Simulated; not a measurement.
# K2Se4Nb2, PBEsol: a self-consistent calculation at fixed positions

Program: an electronic-structure code (development build), plane waves with its own PAW datasets. The cell is strained, with displaced atoms. It was generated, and needn't be a real material.

## Input

Lengths are in Å, energies in eV and positions fractional. Keys for the starting density, mixing and convergence are left out.

```yaml
crystal:
  lattice:
    - [3.521051, -0.081151, 0.111783]
    - [-1.830804, 3.136394, -0.102094]
    - [0.547349, -0.26123, 16.575584]
  atoms:
    - { symbol: K, position: [0.993932, 0.99564, 0.00318] }
    - { symbol: K, position: [0.984465, 0.017921, 0.499264] }
    - { symbol: Se, position: [0.298271, 0.676294, 0.15439] }
    - { symbol: Se, position: [0.674055, 0.2994, 0.658395] }
    - { symbol: Se, position: [0.356252, 0.671947, 0.34588] }
    - { symbol: Se, position: [0.607029, 0.245495, 0.854657] }
    - { symbol: Nb, position: [0.022767, 0.03168, 0.228615] }
    - { symbol: Nb, position: [0.038462, 0.023871, 0.759221] }
kpoints:
  mp_grid: { grid: [6, 6, 1], shift: [0.0, 0.5, 0.0] }
magnetization:
  spin_polarized: false
scf:
  occupations: { method: fermi_dirac }
  lower_state_search: "off"
hamiltonian:
  pseudopotentials: { kind: paw }
  xc: pbesol
basis:
  ecutwfc: 420
```

## Result

- Free energy: -33725.6305 eV per cell, -4215.7038 eV per atom (its zero depends on the PAW datasets)
- Energy extrapolated to zero smearing: -33725.6097 eV per cell
- Valence electrons: 108
- k-points at the start of the run: 18
- Spin: not polarised

Electrons near each atom are the smooth valence density's integral over a sphere (radii in Å: K 1.40, Se 1.40, Nb 1.40). The spheres may overlap, only waves up to 11 Å⁻¹ are summed, and the values aren't ionic charges.

| Atom | Electrons |
|---|---|
| K 1 | 7.93 |
| K 2 | 7.88 |
| Se 3 | 15.61 |
| Se 4 | 15.18 |
| Se 5 | 15.01 |
| Se 6 | 15.31 |
| Nb 7 | 11.60 |
| Nb 8 | 11.44 |

Long-wave Fourier components of the smooth valence density, as its integral over the cell times exp(-iG·r), in electrons:

| h k l | d, Å | Re | Im |
|---|---|---|---|
| 0 0 1 | 16.545 | 3.46 | -0.41 |
| 0 0 2 | 8.272 | -27.8 | -1.14 |
| 0 0 3 | 5.515 | -4.90 | -0.05 |
| 0 0 4 | 4.136 | -10.3 | 5.52 |
| 0 0 5 | 3.309 | 2.22 | 0.99 |
| 1 -1 0 | 3.114 | -3.19 | 2.41 |
| 1 -1 1 | 3.101 | 28.5 | -5.41 |
| 0 1 0 | 3.092 | 10.9 | -4.81 |
| 0 1 -1 | 3.055 | -29.8 | -6.20 |
| 0 1 1 | 3.024 | 36.7 | 5.24 |
| 1 -1 -1 | 3.022 | -29.3 | -1.18 |
| 1 0 0 | 2.998 | -0.21 | -4.40 |
| 1 -1 2 | 2.985 | 5.04 | 2.58 |
| 1 0 1 | 2.971 | -27.5 | -5.62 |

This state isn't known to be the ground state.
